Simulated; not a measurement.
# Li2Ti4O8, PBEsol: a self-consistent calculation at fixed positions

Program: an electronic-structure code (development build), plane waves with its own PAW datasets. The cell matches entry 1001100 of the Crystallography Open Database, at 1.044 times its volume per atom.

## Input

Lengths are in Å, energies in eV and positions fractional. Keys for the starting density, mixing and convergence are left out.

```yaml
crystal:
  lattice:
    - [0.0, 4.25682682, 4.25682682]
    - [4.25682682, 0.0, 4.25682682]
    - [4.25682682, 4.25682682, 0.0]
  atoms:
    - { symbol: Li, position: [0.0, 0.0, 0.0] }
    - { symbol: Li, position: [0.25, 0.25, 0.25] }
    - { symbol: Ti, position: [0.625, 0.625, 0.625] }
    - { symbol: Ti, position: [0.125, 0.625, 0.625] }
    - { symbol: Ti, position: [0.625, 0.625, 0.125] }
    - { symbol: Ti, position: [0.625, 0.125, 0.625] }
    - { symbol: O, position: [0.39, 0.39, 0.39] }
    - { symbol: O, position: [0.42, 0.86, 0.86] }
    - { symbol: O, position: [0.39, 0.39, 0.83] }
    - { symbol: O, position: [0.86, 0.42, 0.86] }
    - { symbol: O, position: [0.83, 0.39, 0.39] }
    - { symbol: O, position: [0.86, 0.86, 0.86] }
    - { symbol: O, position: [0.39, 0.83, 0.39] }
    - { symbol: O, position: [0.86, 0.86, 0.42] }
kpoints:
  mp_grid: { grid: [4, 4, 4], shift: [0.0, 0.0, 0.0] }
magnetization:
  spin_polarized: false
scf:
  occupations: { method: gaussian, width: 0.0367 }
  lower_state_search: "off"
hamiltonian:
  pseudopotentials: { kind: paw }
  xc: pbesol
basis:
  ecutwfc: 420
```

## Result

- Free energy: -14808.7991 eV per cell, -1057.7714 eV per atom (its zero depends on the PAW datasets)
- Energy extrapolated to zero smearing: -14808.7957 eV per cell
- Valence electrons: 102
- k-points at the start of the run: 8
- Spin: not polarised

Electrons near each atom are the smooth valence density's integral over a sphere (radii in Å: Li 1.40, Ti 1.40, O 0.95). The spheres may overlap, only waves up to 11 Å⁻¹ are summed, and the values aren't ionic charges.

| Atom | Electrons |
|---|---|
| Li 1 | 3.07 |
| Li 2 | 3.07 |
| Ti 3 | 11.77 |
| Ti 4 | 11.77 |
| Ti 5 | 11.77 |
| Ti 6 | 11.77 |
| O 7 | 5.73 |
| O 8 | 5.73 |
| O 9 | 5.73 |
| O 10 | 5.73 |
| O 11 | 5.73 |
| O 12 | 5.73 |
| O 13 | 5.73 |
| O 14 | 5.73 |

Long-wave Fourier components of the smooth valence density, as its integral over the cell times exp(-iG·r), in electrons:

| h k l | d, Å | Re | Im |
|---|---|---|---|
| 0 0 1 | 4.915 | -15.5 | 15.5 |
| 0 1 0 | 4.915 | -15.5 | 15.5 |
| 1 0 0 | 4.915 | -15.5 | 15.5 |
| 1 1 1 | 4.915 | -15.5 | -15.5 |
| 0 1 -1 | 3.010 | 4.98 | 0.00 |
| 1 0 -1 | 3.010 | 4.98 | 0.00 |
| 1 1 2 | 3.010 | 4.98 | 0.00 |
| 1 2 1 | 3.010 | 4.98 | 0.00 |
| 1 -1 0 | 3.010 | 4.98 | 0.00 |
| 2 1 1 | 3.010 | 4.98 | 0.00 |
| 0 1 2 | 2.567 | 9.52 | 9.52 |
| 0 2 1 | 2.567 | 9.52 | 9.52 |
| 1 0 2 | 2.567 | 9.52 | 9.52 |
| 1 1 -1 | 2.567 | 9.52 | -9.52 |

This state isn't known to be the ground state.
